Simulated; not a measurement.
# NCa3Bi, r2SCAN: a self-consistent calculation at fixed positions

Program: an electronic-structure code (development build), plane waves with its own PAW datasets. The cell is a crystal's, with a point defect. It was generated, and needn't be a real material.

## Input

Lengths are in Å, energies in eV and positions fractional. Keys for the starting density, mixing and convergence are left out.

```yaml
crystal:
  lattice:
    - [4.83578, 0.008629, 0.004518]
    - [0.008629, 4.894488, -0.012596]
    - [0.004518, -0.012596, 4.953512]
  atoms:
    - { symbol: "N", position: [0.488576, 0.488566, 0.526427] }
    - { symbol: Ca, position: [0.98704, 0.998293, 0.987251] }
    - { symbol: Ca, position: [0.994657, 0.493918, 0.504131] }
    - { symbol: Bi, position: [0.49712, 0.010711, 0.505837] }
    - { symbol: Ca, position: [0.516066, 0.507824, 0.999586] }
kpoints:
  mp_grid: { grid: [4, 4, 4], shift: [0.0, 0.5, 0.5] }
magnetization:
  spin_polarized: false
scf:
  occupations: { method: fermi_dirac, width: 0.1097 }
  lower_state_search: "off"
hamiltonian:
  pseudopotentials: { kind: paw }
  xc: r2scan
basis:
  ecutwfc: 500
```

## Result

- Free energy: -18262.8536 eV per cell, -3652.5707 eV per atom (its zero depends on the PAW datasets)
- Energy extrapolated to zero smearing: -18262.8431 eV per cell
- Valence electrons: 50
- k-points at the start of the run: 32
- Spin: not polarised

Electrons near each atom are the smooth valence density's integral over a sphere (radii in Å: N 1.02, Ca 1.40, Bi 1.40). The spheres may overlap, only waves up to 11 Å⁻¹ are summed, and the values aren't ionic charges.

| Atom | Electrons |
|---|---|
| N 1 | 4.77 |
| Ca 2 | 8.45 |
| Ca 3 | 8.57 |
| Bi 4 | 12.96 |
| Ca 5 | 8.55 |

Long-wave Fourier components of the smooth valence density, as the integral over the cell of the density times exp(-iG·r), in electrons:

| h k l | d, Å | Re | Im |
|---|---|---|---|
| 0 0 1 | 4.954 | -8.38 | 2.01 |
| 0 1 0 | 4.894 | -0.83 | -0.91 |
| 1 0 0 | 4.836 | -8.31 | 1.10 |
| 0 1 -1 | 3.490 | 0.74 | 1.50 |
| 0 1 1 | 3.473 | 0.89 | 1.48 |
| 1 0 1 | 3.463 | 6.75 | 1.01 |
| 1 0 -1 | 3.457 | 6.73 | 1.72 |
| 1 1 0 | 3.446 | 0.76 | 0.18 |
| 1 -1 0 | 3.434 | 0.88 | -0.59 |
| 1 1 -1 | 2.832 | 20.0 | -1.34 |
| 1 -1 1 | 2.829 | 19.8 | 1.28 |
| 1 1 1 | 2.826 | 19.7 | -0.17 |
| 1 -1 -1 | 2.816 | 19.8 | 0.10 |
| 0 0 2 | 2.477 | 22.9 | -0.87 |

This state isn't known to be the ground state.
